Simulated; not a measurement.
# InO, r2SCAN0: a self-consistent calculation at fixed positions

Program: an electronic-structure code (development build), plane waves with its own PAW datasets. The cell is a known structure type with other elements put in, then strained and with its atoms displaced. It was generated, and needn't be a real material.

## Input

Lengths are in Å, energies in eV and positions fractional. Keys for the starting density, mixing and convergence are left out.

```yaml
crystal:
  lattice:
    - [3.069692, 0.008493, -0.020866]
    - [-1.527491, 2.672198, 0.01969]
    - [-1.558034, 0.901037, 3.836184]
  atoms:
    - { symbol: In, position: [0.477421, 0.532737, 0.459209] }
    - { symbol: O, position: [0.006925, 0.045644, 0.995158] }
kpoints:
  mp_grid: { grid: [5, 5, 3], shift: [0, 0, 0] }
magnetization:
  spin_polarized: false
scf:
  occupations: { method: fermi_dirac }
hamiltonian:
  pseudopotentials: { kind: paw }
  xc: r2scan0
basis:
  ecutwfc: 500
```

## Result

The hybrid ran on the mesh above. Its free energy and density were then corrected to a 7×7×5 mesh, by adding the change that an r2SCAN run showed between the two meshes.

- Free energy: -6177.5720 eV per cell, -3088.7860 eV per atom (its zero depends on the PAW datasets)
- Valence electrons: 19
- k-points at the start of the run: 38
- Spin: not polarised

Electrons near each atom are the smooth valence density's integral over a sphere (radii in Å: In 1.40, O 0.95). The spheres may overlap, only waves up to 11 Å⁻¹ are summed, and the values aren't ionic charges.

| Atom | Electrons |
|---|---|
| In 1 | 11.19 |
| O 2 | 5.49 |

Long-wave Fourier components of the smooth valence density, as its integral over the cell times exp(-iG·r), in electrons:

| h k l | d, Å | Re | Im |
|---|---|---|---|
| 0 0 1 | 3.822 | -3.46 | -2.10 |
| 0 1 0 | 2.602 | -2.59 | 0.21 |
| 1 -1 -1 | 2.596 | -2.62 | 0.25 |
| 1 0 0 | 2.595 | -2.50 | -1.10 |
| 0 1 1 | 2.432 | 9.74 | -0.65 |
| 1 0 -1 | 2.428 | 9.80 | -0.97 |
| 1 -1 0 | 2.396 | 9.25 | 2.93 |
| 1 -1 -2 | 1.963 | 7.45 | -0.24 |
| 0 1 -1 | 1.950 | 6.86 | -2.95 |
| 1 0 1 | 1.946 | 7.11 | 1.75 |
| 0 0 2 | 1.911 | 6.84 | 2.39 |
| 0 1 2 | 1.748 | -1.47 | -1.72 |
| 1 0 -2 | 1.747 | -1.33 | 1.19 |
| 1 -1 1 | 1.723 | -0.95 | -1.57 |

This state isn't known to be the ground state.
